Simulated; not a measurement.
# TeCs2Br6, r2SCAN: a self-consistent calculation at fixed positions

Program: an electronic-structure code (development build), plane waves with its own PAW datasets. The cell is a known structure type with other elements put in, then strained and with its atoms displaced. It was generated, and needn't be a real material.

## Input

Lengths are in Å, energies in eV and positions fractional. Keys for the starting density, mixing and convergence are left out.

```yaml
crystal:
  lattice:
    - [-0.042342, 5.297261, 5.330116]
    - [5.567426, 0.018533, 5.269242]
    - [5.82118, 5.490141, -0.235222]
  atoms:
    - { symbol: Te, position: [0.002786, 0.988708, 0.007786] }
    - { symbol: Cs, position: [0.252077, 0.251483, 0.266285] }
    - { symbol: Cs, position: [0.750732, 0.742008, 0.746661] }
    - { symbol: Br, position: [0.762936, 0.230263, 0.254959] }
    - { symbol: Br, position: [0.244411, 0.772403, 0.237129] }
    - { symbol: Br, position: [0.255613, 0.753416, 0.752457] }
    - { symbol: Br, position: [0.758395, 0.244756, 0.763666] }
    - { symbol: Br, position: [0.22099, 0.254576, 0.765354] }
    - { symbol: Br, position: [0.776682, 0.75242, 0.234046] }
kpoints:
  mp_grid: { grid: [3, 3, 3], shift: [0.0, 0.5, 0.5] }
magnetization:
  spin_polarized: false
scf:
  occupations: { method: fermi_dirac, width: 0.064 }
  lower_state_search: "off"
hamiltonian:
  pseudopotentials: { kind: paw }
  xc: r2scan
basis:
  ecutwfc: 500
```

## Result

- Free energy: -35134.4665 eV per cell, -3903.8296 eV per atom (its zero depends on the PAW datasets)
- Energy extrapolated to zero smearing: -35134.4665 eV per cell
- Valence electrons: 76
- k-points at the start of the run: 14
- Spin: not polarised

Electrons near each atom are the smooth valence density's integral over a sphere (radii in Å: Te 1.40, Cs 1.40, Br 1.40). The spheres may overlap, only waves up to 11 Å⁻¹ are summed, and the values aren't ionic charges.

| Atom | Electrons |
|---|---|
| Te 1 | 13.94 |
| Cs 2 | 6.67 |
| Cs 3 | 6.67 |
| Br 4 | 6.06 |
| Br 5 | 6.14 |
| Br 6 | 6.05 |
| Br 7 | 6.11 |
| Br 8 | 6.12 |
| Br 9 | 6.15 |

Long-wave Fourier components of the smooth valence density, as the integral over the cell of the density times exp(-iG·r), in electrons:

| h k l | d, Å | Re | Im |
|---|---|---|---|
| 0 0 1 | 6.611 | 15.0 | -0.54 |
| 1 0 0 | 6.307 | 16.3 | -0.26 |
| 1 1 1 | 6.246 | 16.6 | -0.06 |
| 0 1 0 | 6.229 | 14.9 | 0.85 |
| 0 1 1 | 5.706 | 11.6 | -0.61 |
| 1 1 0 | 5.410 | 11.6 | -0.04 |
| 1 0 1 | 5.380 | 11.5 | -0.91 |
| 1 0 -1 | 4.033 | 12.2 | 0.86 |
| 1 1 2 | 3.988 | 11.7 | -0.19 |
| 0 1 -1 | 3.875 | 11.6 | 3.09 |
| 1 -1 0 | 3.844 | 11.5 | -0.47 |
| 1 2 1 | 3.827 | 11.4 | -0.09 |
| 2 1 1 | 3.757 | 11.6 | -0.53 |
| 0 1 2 | 3.505 | 13.2 | -0.39 |

This state isn't known to be the ground state.
